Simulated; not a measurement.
# Ge2Zn2S8Li4, PBE: a self-consistent calculation at fixed positions

Program: an electronic-structure code (development build), plane waves with its own PAW datasets. The cell is disordered. It was generated, and needn't be a real material.

## Input

Lengths are in Å, energies in eV and positions fractional. Keys for the starting density, mixing and convergence are left out.

```yaml
crystal:
  lattice:
    - [6.037212, 0.163932, 0.34042]
    - [-0.085438, 8.866607, -0.85173]
    - [0.196604, 0.261059, 6.636502]
  atoms:
    - { symbol: Ge, position: [0.512641, 0.331902, 0.84869] }
    - { symbol: Ge, position: [0.981019, 0.750353, 0.357641] }
    - { symbol: Zn, position: [0.643607, 0.565958, 0.142104] }
    - { symbol: Zn, position: [0.264585, 0.235362, 0.512952] }
    - { symbol: S, position: [0.372898, 0.543617, 0.508641] }
    - { symbol: S, position: [0.506482, 0.80757, 0.691185] }
    - { symbol: S, position: [0.035413, 0.046431, 0.258404] }
    - { symbol: S, position: [0.951666, 0.36327, 0.281481] }
    - { symbol: S, position: [0.773268, 0.857069, 0.035046] }
    - { symbol: S, position: [0.268996, 0.034197, 0.896558] }
    - { symbol: S, position: [0.049571, 0.348863, 0.881096] }
    - { symbol: S, position: [0.419142, 0.842704, 0.305267] }
    - { symbol: Li, position: [0.884801, 0.002306, 0.670752] }
    - { symbol: Li, position: [0.81114, 0.539857, 0.645179] }
    - { symbol: Li, position: [0.608854, 0.149419, 0.182685] }
    - { symbol: Li, position: [0.219685, 0.644599, 0.964647] }
kpoints:
  mp_grid: { grid: [3, 2, 3], shift: [0.0, 0.5, 0.5] }
magnetization:
  spin_polarized: false
scf:
  occupations: { method: fermi_dirac }
  lower_state_search: "off"
hamiltonian:
  pseudopotentials: { kind: paw }
  xc: pbe
basis:
  ecutwfc: 420
```

## Result

- Free energy: -23261.5180 eV per cell, -1453.8449 eV per atom (its zero depends on the PAW datasets)
- Energy extrapolated to zero smearing: -23261.3496 eV per cell
- Valence electrons: 112
- k-points at the start of the run: 9
- Spin: not polarised

Electrons near each atom are the smooth valence density's integral over a sphere (radii in Å: Ge 1.40, Zn 1.40, S 1.32, Li 1.40). The spheres may overlap, only waves up to 11 Å⁻¹ are summed, and the values aren't ionic charges.

| Atom | Electrons |
|---|---|
| Ge 1 | 12.42 |
| Ge 2 | 12.46 |
| Zn 3 | 10.87 |
| Zn 4 | 10.85 |
| S 5 | 5.02 |
| S 6 | 4.96 |
| S 7 | 5.03 |
| S 8 | 5.01 |
| S 9 | 5.04 |
| S 10 | 4.97 |
| S 11 | 5.03 |
| S 12 | 4.98 |
| Li 13 | 2.35 |
| Li 14 | 2.39 |
| Li 15 | 2.34 |
| Li 16 | 2.32 |

Long-wave Fourier components of the smooth valence density, as the integral over the cell of the density times exp(-iG·r), in electrons:

| h k l | d, Å | Re | Im |
|---|---|---|---|
| 0 1 0 | 8.892 | -8.98 | -0.37 |
| 0 0 1 | 6.608 | -1.05 | -9.12 |
| 1 0 0 | 6.025 | -4.72 | -3.64 |
| 0 1 -1 | 5.458 | -21.4 | -2.43 |
| 0 1 1 | 5.163 | 14.9 | -4.12 |
| 1 1 0 | 5.028 | -4.62 | -1.03 |
| 1 -1 0 | 4.949 | 23.1 | -14.5 |
| 1 0 1 | 4.660 | -1.64 | -1.91 |
| 0 2 0 | 4.446 | -14.1 | 7.93 |
| 1 0 -1 | 4.270 | -19.2 | 29.6 |
| 1 -1 1 | 4.176 | -6.01 | -3.16 |
| 1 1 1 | 4.082 | 2.63 | -6.20 |
| 1 1 -1 | 3.926 | 14.3 | -3.97 |
| 0 2 -1 | 3.792 | 24.5 | 4.96 |

This state isn't known to be the ground state.
